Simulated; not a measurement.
# W3Al6, a composed functional: a self-consistent calculation at fixed positions

Program: an electronic-structure code (development build), plane waves with its own PAW datasets. The cell is strained, with displaced atoms. It was generated, and needn't be a real material.

## Input

Lengths are in Å, energies in eV and positions fractional. Keys for the starting density, mixing and convergence are left out.

```yaml
crystal:
  lattice:
    - [4.77475, -0.021559, -0.000435]
    - [-2.406045, 4.146635, -0.002944]
    - [-0.000605, -0.005084, 6.662026]
  atoms:
    - { symbol: W, position: [0.512547, 0.471019, 0.173498] }
    - { symbol: W, position: [0.029505, 0.515718, 0.834645] }
    - { symbol: W, position: [0.584254, 0.047628, 0.467212] }
    - { symbol: Al, position: [0.81569, 0.093431, 0.1774] }
    - { symbol: Al, position: [0.680747, 0.84245, 0.849527] }
    - { symbol: Al, position: [0.848233, 0.69214, 0.549486] }
    - { symbol: Al, position: [0.206603, 0.896295, 0.202015] }
    - { symbol: Al, position: [0.233329, 0.132518, 0.850907] }
    - { symbol: Al, position: [0.120089, 0.264337, 0.504287] }
kpoints:
  mp_grid: { grid: [5, 4, 3], shift: [0.5, 0.5, 0.0] }
magnetization:
  spin_polarized: false
scf:
  occupations: { method: fermi_dirac, width: 0.0303 }
  lower_state_search: "off"
hamiltonian:
  pseudopotentials: { kind: paw }
  xc:
    exchange: { pbe: { weight: 1.0, kappa: 0.909, mu: 0.2067 } }
    correlation: { pbe: { weight: 1.0, beta: 0.0554 } }
basis:
  ecutwfc: 420
```

## Result

- Free energy: -34346.3999 eV per cell, -3816.2667 eV per atom (its zero depends on the PAW datasets)
- Energy extrapolated to zero smearing: -34346.3910 eV per cell
- Valence electrons: 60
- k-points at the start of the run: 30
- Spin: not polarised

Electrons near each atom are the smooth valence density's integral over a sphere (radii in Å: W 1.40, Al 1.40). The spheres may overlap, only waves up to 11 Å⁻¹ are summed, and the values aren't ionic charges.

| Atom | Electrons |
|---|---|
| W 1 | 12.57 |
| W 2 | 12.58 |
| W 3 | 12.91 |
| Al 4 | 3.13 |
| Al 5 | 2.74 |
| Al 6 | 2.76 |
| Al 7 | 2.84 |
| Al 8 | 2.76 |
| Al 9 | 2.93 |

Long-wave Fourier components of the smooth valence density, as its integral over the cell times exp(-iG·r), in electrons:

| h k l | d, Å | Re | Im |
|---|---|---|---|
| 0 0 1 | 6.662 | -0.20 | -2.58 |
| 1 -1 0 | 4.151 | -7.31 | 1.01 |
| 0 1 0 | 4.136 | -6.75 | -3.68 |
| 1 0 0 | 4.119 | -6.38 | 4.00 |
| 1 -1 1 | 3.524 | 5.15 | -13.8 |
| 1 -1 -1 | 3.522 | 9.54 | 9.07 |
| 0 1 -1 | 3.516 | -11.8 | 4.61 |
| 0 1 1 | 3.511 | -17.8 | 0.05 |
| 1 0 -1 | 3.505 | 3.84 | -20.9 |
| 1 0 1 | 3.502 | 9.16 | 11.1 |
| 0 0 2 | 3.331 | -1.40 | 3.76 |
| 1 -1 2 | 2.599 | -8.08 | -10.3 |
| 1 -1 -2 | 2.597 | -3.04 | 14.3 |
| 0 1 -2 | 2.596 | 11.9 | -3.52 |

This state isn't known to be the ground state.
